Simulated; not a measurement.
# Lu2Si2O7, r2SCAN: a self-consistent calculation at fixed positions

Program: an electronic-structure code (development build), plane waves with its own PAW datasets. The cell is strained, with displaced atoms. It was generated, and needn't be a real material.

## Input

Lengths are in Å, energies in eV and positions fractional. Keys for the starting density, mixing and convergence are left out.

```yaml
crystal:
  lattice:
    - [3.45571, 4.500945, 0.015395]
    - [3.486064, -4.524177, 0.032875]
    - [0.971853, 0.005755, -4.799599]
  atoms:
    - { symbol: Lu, position: [0.346424, 0.677459, 0.992194] }
    - { symbol: Lu, position: [0.684743, 0.290342, 0.02332] }
    - { symbol: Si, position: [0.210781, 0.185856, 0.618607] }
    - { symbol: Si, position: [0.782092, 0.781106, 0.408551] }
    - { symbol: O, position: [0.012879, 0.030599, 0.495987] }
    - { symbol: O, position: [0.407544, 0.412032, 0.284439] }
    - { symbol: O, position: [0.615351, 0.626152, 0.704983] }
    - { symbol: O, position: [0.402996, 0.096457, 0.771779] }
    - { symbol: O, position: [0.878288, 0.587654, 0.226928] }
    - { symbol: O, position: [0.590652, 0.913835, 0.213127] }
    - { symbol: O, position: [0.071233, 0.373329, 0.76442] }
kpoints:
  mp_grid: { grid: [4, 4, 4], shift: [0.0, 0.0, 0.5] }
magnetization:
  spin_polarized: false
scf:
  occupations: { method: methfessel_paxton, width: 0.1852 }
  lower_state_search: "off"
hamiltonian:
  pseudopotentials: { kind: paw }
  xc: r2scan
basis:
  ecutwfc: 500
```

## Result

- Free energy: -34762.3571 eV per cell, -3160.2143 eV per atom (its zero depends on the PAW datasets)
- Energy extrapolated to zero smearing: -34762.3571 eV per cell
- Valence electrons: 100
- k-points at the start of the run: 32
- Spin: not polarised

Electrons near each atom are the smooth valence density's integral over a sphere (radii in Å: Lu 1.40, Si 1.40, O 0.95). The spheres may overlap, only waves up to 11 Å⁻¹ are summed, and the values aren't ionic charges.

| Atom | Electrons |
|---|---|
| Lu 1 | 23.09 |
| Lu 2 | 22.99 |
| Si 3 | 7.27 |
| Si 4 | 5.76 |
| O 5 | 6.01 |
| O 6 | 5.78 |
| O 7 | 5.89 |
| O 8 | 5.91 |
| O 9 | 5.83 |
| O 10 | 5.84 |
| O 11 | 5.82 |

Long-wave Fourier components of the smooth valence density, as the integral over the cell of the density times exp(-iG·r), in electrons:

| h k l | d, Å | Re | Im |
|---|---|---|---|
| 0 1 0 | 5.457 | -16.2 | -2.85 |
| 1 0 0 | 5.419 | -23.4 | 3.49 |
| 0 0 1 | 4.806 | 33.3 | -1.84 |
| 1 -1 0 | 4.513 | -13.4 | 5.78 |
| 0 1 1 | 3.912 | -12.6 | 1.39 |
| 1 0 1 | 3.908 | -12.5 | 4.27 |
| 1 1 0 | 3.407 | 21.8 | -4.61 |
| 0 1 -1 | 3.363 | -18.7 | -2.31 |
| 1 0 -1 | 3.348 | -31.0 | 0.10 |
| 1 -1 1 | 3.296 | -35.7 | 6.01 |
| 1 -1 -1 | 3.284 | -29.7 | 2.69 |
| 1 1 1 | 3.071 | 38.2 | -1.78 |
| 1 -2 0 | 2.760 | 25.6 | -8.60 |
| 2 -1 0 | 2.745 | 29.3 | -8.66 |

This state isn't known to be the ground state.
